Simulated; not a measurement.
# Gd4Ge4W4, a composed functional: a self-consistent calculation at fixed positions

Program: an electronic-structure code (development build), plane waves with its own PAW datasets. The cell is a known structure type with other elements put in, then strained and with its atoms displaced. It was generated, and needn't be a real material.

## Input

Lengths are in Å, energies in eV and positions fractional. Keys for the starting density, mixing and convergence are left out.

```yaml
crystal:
  lattice:
    - [7.31649, 0.00088, 0.00055]
    - [0.000514, 4.275874, 0.001615]
    - [0.000632, 0.003173, 8.397532]
  atoms:
    - { symbol: Gd, position: [0.537858, 0.28228, 0.346916] }
    - { symbol: Gd, position: [0.959169, 0.739728, 0.80585] }
    - { symbol: Gd, position: [0.023703, 0.229817, 0.146159] }
    - { symbol: Gd, position: [0.471654, 0.761915, 0.640873] }
    - { symbol: Ge, position: [0.74983, 0.260357, 0.608616] }
    - { symbol: Ge, position: [0.749286, 0.737238, 0.13443] }
    - { symbol: Ge, position: [0.299552, 0.296499, 0.858408] }
    - { symbol: Ge, position: [0.207015, 0.728517, 0.416252] }
    - { symbol: W, position: [0.114319, 0.192399, 0.571118] }
    - { symbol: W, position: [0.360408, 0.731875, 0.02922] }
    - { symbol: W, position: [0.623177, 0.268652, 0.93762] }
    - { symbol: W, position: [0.86308, 0.761709, 0.429147] }
kpoints:
  mp_grid: { grid: [3, 4, 2], shift: [0.5, 0.0, 0.0] }
magnetization:
  spin_polarized: false
scf:
  occupations: { method: methfessel_paxton, width: 0.1186 }
hamiltonian:
  pseudopotentials: { kind: paw }
  xc: { exchange: r2scan, correlation: pbesol }
basis:
  ecutwfc: 500
```

## Result

- Free energy: -96268.4325 eV per cell, -8022.3694 eV per atom (its zero depends on the PAW datasets)
- Energy extrapolated to zero smearing: -96268.4391 eV per cell
- Valence electrons: 184
- k-points at the start of the run: 14
- Spin: not polarised

Electrons near each atom are the smooth valence density's integral over a sphere (radii in Å: Gd 1.40, Ge 1.40, W 1.40). The spheres may overlap, only waves up to 11 Å⁻¹ are summed, and the values aren't ionic charges.

| Atom | Electrons |
|---|---|
| Gd 1 | 15.92 |
| Gd 2 | 15.91 |
| Gd 3 | 15.84 |
| Gd 4 | 15.96 |
| Ge 5 | 13.31 |
| Ge 6 | 13.16 |
| Ge 7 | 13.42 |
| Ge 8 | 13.35 |
| W 9 | 12.34 |
| W 10 | 12.19 |
| W 11 | 12.19 |
| W 12 | 12.33 |

Long-wave Fourier components of the smooth valence density, as its integral over the cell times exp(-iG·r), in electrons:

| h k l | d, Å | Re | Im |
|---|---|---|---|
| 0 0 1 | 8.398 | -7.51 | 6.31 |
| 1 0 0 | 7.316 | 0.04 | 4.15 |
| 1 0 1 | 5.517 | 3.72 | -4.67 |
| 1 0 -1 | 5.516 | -9.51 | 2.35 |
| 0 1 0 | 4.276 | -5.44 | 1.37 |
| 0 0 2 | 4.199 | 12.2 | -2.76 |
| 0 1 1 | 3.812 | -4.69 | -4.15 |
| 0 1 -1 | 3.809 | -5.12 | -4.55 |
| 1 1 0 | 3.692 | 8.58 | 5.76 |
| 1 -1 0 | 3.691 | 5.77 | -5.56 |
| 2 0 0 | 3.658 | 3.59 | 1.52 |
| 1 0 2 | 3.642 | 9.57 | -13.2 |
| 1 0 -2 | 3.642 | -20.7 | 1.28 |
| 1 1 1 | 3.381 | -14.4 | -0.67 |

This state isn't known to be the ground state.
